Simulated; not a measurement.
# In2Tb4, PBE: a self-consistent calculation at fixed positions

Program: an electronic-structure code (development build), plane waves with its own PAW datasets. The cell is strained, with displaced atoms. It was generated, and needn't be a real material.

## Input

Lengths are in Å, energies in eV and positions fractional. Keys for the starting density, mixing and convergence are left out.

```yaml
crystal:
  lattice:
    - [5.36044, -0.085937, -0.051393]
    - [-2.754644, 4.521985, 0.082589]
    - [-0.064337, 0.08224, 6.530612]
  atoms:
    - { symbol: In, position: [0.394805, 0.66994, 0.245054] }
    - { symbol: In, position: [0.713382, 0.347639, 0.755293] }
    - { symbol: Tb, position: [0.357973, 0.694829, 0.759201] }
    - { symbol: Tb, position: [0.663311, 0.341907, 0.282583] }
    - { symbol: Tb, position: [0.999925, 0.972831, 0.998689] }
    - { symbol: Tb, position: [0.010845, 0.003035, 0.501437] }
kpoints:
  mp_grid: { grid: [4, 4, 3], shift: [0.0, 0.5, 0.5] }
magnetization:
  spin_polarized: false
scf:
  occupations: { method: fermi_dirac }
  lower_state_search: "off"
hamiltonian:
  pseudopotentials: { kind: paw }
  xc: pbe
basis:
  ecutwfc: 420
```

## Result

- Free energy: -50952.3988 eV per cell, -8492.0665 eV per atom (its zero depends on the PAW datasets)
- Energy extrapolated to zero smearing: -50950.8623 eV per cell
- Valence electrons: 102
- k-points at the start of the run: 24
- Spin: not polarised

Electrons near each atom are the smooth valence density's integral over a sphere (radii in Å: In 1.40, Tb 1.40). The spheres may overlap, only waves up to 11 Å⁻¹ are summed, and the values aren't ionic charges.

| Atom | Electrons |
|---|---|
| In 1 | 11.67 |
| In 2 | 11.67 |
| Tb 3 | 16.97 |
| Tb 4 | 16.99 |
| Tb 5 | 16.94 |
| Tb 6 | 16.95 |

Long-wave Fourier components of the smooth valence density, as its integral over the cell times exp(-iG·r), in electrons:

| h k l | d, Å | Re | Im |
|---|---|---|---|
| 0 0 1 | 6.528 | -1.71 | 0.61 |
| 1 -1 0 | 4.664 | 7.14 | -1.54 |
| 1 0 0 | 4.533 | 2.39 | 3.78 |
| 0 1 0 | 4.476 | 5.67 | 4.36 |
| 1 -1 -1 | 3.849 | 8.17 | 7.35 |
| 1 -1 1 | 3.743 | -7.36 | -4.08 |
| 0 1 1 | 3.735 | -7.73 | 7.61 |
| 1 0 -1 | 3.729 | -6.76 | -5.60 |
| 1 0 1 | 3.718 | 8.10 | 1.81 |
| 0 1 -1 | 3.650 | 9.10 | 3.49 |
| 0 0 2 | 3.264 | -15.2 | 6.34 |
| 1 -1 -2 | 2.712 | 33.0 | -1.47 |
| 2 -1 0 | 2.679 | 52.9 | -11.3 |
| 0 1 2 | 2.669 | 40.0 | -3.37 |

This state isn't known to be the ground state.
